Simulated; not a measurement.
# Li2B2O4, a composed functional: a self-consistent calculation at fixed positions

Program: an electronic-structure code (development build), plane waves with its own PAW datasets. The cell matches entry 9009881 of the Crystallography Open Database, at 0.973 times its volume per atom.

## Input

Lengths are in Å, energies in eV and positions fractional. Keys for the starting density, mixing and convergence are left out.

```yaml
crystal:
  lattice:
    - [-2.07925084, 2.07925084, 3.22642884]
    - [2.07925084, -2.07925084, 3.22642884]
    - [2.07925084, 2.07925084, -3.22642884]
  atoms:
    - { symbol: Li, position: [0.5, 0.5, 0.0] }
    - { symbol: Li, position: [0.25, 0.75, 0.5] }
    - { symbol: B, position: [0.0, 0.0, 0.0] }
    - { symbol: B, position: [0.75, 0.25, 0.5] }
    - { symbol: O, position: [0.375, 0.2824, 0.4074] }
    - { symbol: O, position: [0.7176, 0.125, 0.0926] }
    - { symbol: O, position: [0.875, 0.9676, 0.5926] }
    - { symbol: O, position: [0.0324, 0.625, 0.9074] }
kpoints:
  mp_grid: { grid: [5, 5, 6], shift: [0.5, 0.5, 0.0] }
magnetization:
  spin_polarized: false
scf:
  occupations: { method: fermi_dirac, width: 0.0172 }
  lower_state_search: "off"
hamiltonian:
  pseudopotentials: { kind: paw }
  xc:
    exchange: { pbe: { weight: 1.0, kappa: 1.218, mu: 0.2061 } }
    correlation: lda
basis:
  ecutwfc: 420
```

## Result

- Free energy: -3045.4738 eV per cell, -380.6842 eV per atom (its zero depends on the PAW datasets)
- Energy extrapolated to zero smearing: -3045.4738 eV per cell
- Valence electrons: 36
- k-points at the start of the run: 48
- Spin: not polarised

Electrons near each atom are the smooth valence density's integral over a sphere (radii in Å: Li 1.40, B 1.15, O 0.95). The spheres may overlap, only waves up to 11 Å⁻¹ are summed, and the values aren't ionic charges.

| Atom | Electrons |
|---|---|
| Li 1 | 3.89 |
| Li 2 | 3.89 |
| B 3 | 5.10 |
| B 4 | 5.10 |
| O 5 | 6.06 |
| O 6 | 6.06 |
| O 7 | 6.06 |
| O 8 | 6.06 |

Long-wave Fourier components of the smooth valence density, as its integral over the cell times exp(-iG·r), in electrons:

| h k l | d, Å | Re | Im |
|---|---|---|---|
| 0 1 0 | 3.495 | 3.22 | -3.22 |
| 0 1 -1 | 3.495 | 3.22 | 3.22 |
| 1 0 0 | 3.495 | 3.22 | 3.22 |
| 1 0 -1 | 3.495 | 3.22 | -3.22 |
| 0 2 -1 | 2.173 | 4.38 | -11.7 |
| 1 1 0 | 2.173 | 4.38 | 11.7 |
| 1 1 -2 | 2.173 | 4.38 | 11.7 |
| 2 0 -1 | 2.173 | 4.38 | -11.7 |
| 1 -1 1 | 2.079 | -5.05 | 0.00 |
| 1 -1 -1 | 2.079 | -5.05 | 0.00 |
| 2 1 -2 | 1.911 | -3.40 | -3.40 |
| 1 2 -2 | 1.911 | -3.40 | 3.40 |
| 1 2 -1 | 1.911 | -3.40 | -3.40 |
| 2 1 -1 | 1.911 | -3.40 | 3.40 |

This state isn't known to be the ground state.
